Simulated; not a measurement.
# Sr2F2Zn2SbP, HSE06: a self-consistent calculation at fixed positions

Program: an electronic-structure code (development build), plane waves with its own PAW datasets. The cell is a crystal's, with a point defect. It was generated, and needn't be a real material.

## Input

Lengths are in Å, energies in eV and positions fractional. Keys for the starting density, mixing and convergence are left out.

```yaml
crystal:
  lattice:
    - [4.237225, 0.091884, -0.026187]
    - [0.091884, 3.920462, -0.062017]
    - [-0.058533, -0.138621, 9.544481]
  atoms:
    - { symbol: Sr, position: [0.308945, 0.210778, 0.353217] }
    - { symbol: Sr, position: [0.726226, 0.824084, 0.668985] }
    - { symbol: F, position: [0.240972, 0.799799, 0.493553] }
    - { symbol: F, position: [0.812671, 0.288484, 0.509139] }
    - { symbol: Zn, position: [0.273757, 0.774892, 0.001221] }
    - { symbol: Zn, position: [0.775546, 0.144592, 0.014419] }
    - { symbol: Sb, position: [0.761953, 0.758523, 0.181415] }
    - { symbol: P, position: [0.354071, 0.247496, 0.817124] }
kpoints:
  mp_grid: { grid: [3, 3, 1], shift: [0, 0, 0] }
magnetization:
  spin_polarized: false
scf:
  occupations: { method: fermi_dirac, width: 0.0343 }
hamiltonian:
  pseudopotentials: { kind: paw }
  xc: hse06
basis:
  ecutwfc: 420
```

## Result

The hybrid ran on the mesh above. Its free energy and density were then corrected to a 4×5×2 mesh, by adding the change that a PBE run showed between the two meshes.

- Free energy: -22599.6062 eV per cell, -2824.9508 eV per atom (its zero depends on the PAW datasets)
- Valence electrons: 78
- k-points at the start of the run: 5
- Spin: not polarised

Electrons near each atom are the smooth valence density's integral over a sphere (radii in Å: Sr 1.40, F 0.96, Zn 1.40, Sb 1.40, P 1.39). The spheres may overlap, only waves up to 11 Å⁻¹ are summed, and the values aren't ionic charges.

| Atom | Electrons |
|---|---|
| Sr 1 | 8.13 |
| Sr 2 | 8.06 |
| F 3 | 6.77 |
| F 4 | 6.75 |
| Zn 5 | 11.25 |
| Zn 6 | 11.51 |
| Sb 7 | 13.49 |
| P 8 | 4.48 |

Long-wave Fourier components of the smooth valence density, as its integral over the cell times exp(-iG·r), in electrons:

| h k l | d, Å | Re | Im |
|---|---|---|---|
| 0 0 1 | 9.541 | 7.09 | -8.94 |
| 0 0 2 | 4.770 | 17.4 | -7.88 |
| 1 0 0 | 4.234 | -1.45 | 8.68 |
| 0 1 0 | 3.916 | 12.6 | 9.23 |
| 1 0 -1 | 3.886 | -3.73 | 5.86 |
| 1 0 1 | 3.854 | 1.13 | 3.04 |
| 0 1 -1 | 3.662 | 1.93 | 6.15 |
| 0 1 1 | 3.585 | 7.79 | 6.02 |
| 1 0 -2 | 3.184 | -15.6 | -3.89 |
| 0 0 3 | 3.180 | 4.22 | -2.38 |
| 1 0 2 | 3.149 | 23.1 | -9.90 |
| 0 1 -2 | 3.072 | -9.23 | -2.13 |
| 0 1 2 | 2.983 | 18.8 | -5.49 |
| 1 1 0 | 2.941 | 6.11 | 0.99 |

This state isn't known to be the ground state.
